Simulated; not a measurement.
# Rb2Au2Te2, a composed functional: a self-consistent calculation at fixed positions

Program: an electronic-structure code (development build), plane waves with its own PAW datasets. The cell is a known structure type with other elements put in, at an estimated volume. It was generated, and needn't be a real material.

## Input

Lengths are in Å, energies in eV and positions fractional. Keys for the starting density, mixing and convergence are left out.

```yaml
crystal:
  lattice:
    - [6.134287, 0.0, 0.0]
    - [0.0, 5.261205, 0.0]
    - [0.0, 0.0, 7.083417]
  atoms:
    - { symbol: Rb, position: [0.25, 0.5, 0.7107] }
    - { symbol: Rb, position: [0.75, 0.5, 0.2893] }
    - { symbol: Au, position: [0.0, 0.0, 0.0] }
    - { symbol: Au, position: [0.5, 0.0, 0.0] }
    - { symbol: Te, position: [0.25, 0.0, 0.2907] }
    - { symbol: Te, position: [0.75, 0.0, 0.7093] }
kpoints:
  mp_grid: { grid: [3, 4, 3], shift: [0.5, 0.5, 0.5] }
magnetization:
  spin_polarized: false
scf:
  occupations: { method: fermi_dirac }
  lower_state_search: "off"
hamiltonian:
  pseudopotentials: { kind: paw }
  xc:
    exchange: { pbe: { weight: 1.0, kappa: 0.518, mu: 0.1292 } }
    correlation: lda
basis:
  ecutwfc: 420
```

## Result

- Free energy: -46593.3594 eV per cell, -7765.5599 eV per atom (its zero depends on the PAW datasets)
- Energy extrapolated to zero smearing: -46593.3594 eV per cell
- Valence electrons: 88
- k-points at the start of the run: 8
- Spin: not polarised

Electrons near each atom are the smooth valence density's integral over a sphere (radii in Å: Rb 1.40, Au 1.40, Te 1.40). The spheres may overlap, only waves up to 11 Å⁻¹ are summed, and the values aren't ionic charges.

| Atom | Electrons |
|---|---|
| Rb 1 | 7.45 |
| Rb 2 | 7.45 |
| Au 3 | 17.93 |
| Au 4 | 17.93 |
| Te 5 | 14.25 |
| Te 6 | 14.25 |

Long-wave Fourier components of the smooth valence density, as its integral over the cell times exp(-iG·r), in electrons:

| h k l | d, Å | Re | Im |
|---|---|---|---|
| 0 0 1 | 7.083 | 23.7 | 0.00 |
| 0 1 0 | 5.261 | 45.3 | 0.00 |
| 1 0 1 | 4.637 | -12.4 | 0.00 |
| 1 0 -1 | 4.637 | 12.4 | 0.00 |
| 0 1 1 | 4.224 | 26.2 | 0.00 |
| 0 1 -1 | 4.224 | 26.2 | 0.00 |
| 0 0 2 | 3.542 | -1.04 | 0.00 |
| 1 1 1 | 3.479 | -29.9 | 0.00 |
| 1 1 -1 | 3.479 | 29.9 | 0.00 |
| 1 -1 1 | 3.479 | -29.9 | 0.00 |
| 1 -1 -1 | 3.479 | 29.9 | 0.00 |
| 1 0 2 | 3.067 | 5.50 | 0.00 |
| 1 0 -2 | 3.067 | -5.50 | 0.00 |
| 2 0 0 | 3.067 | -3.92 | 0.00 |

This state isn't known to be the ground state.
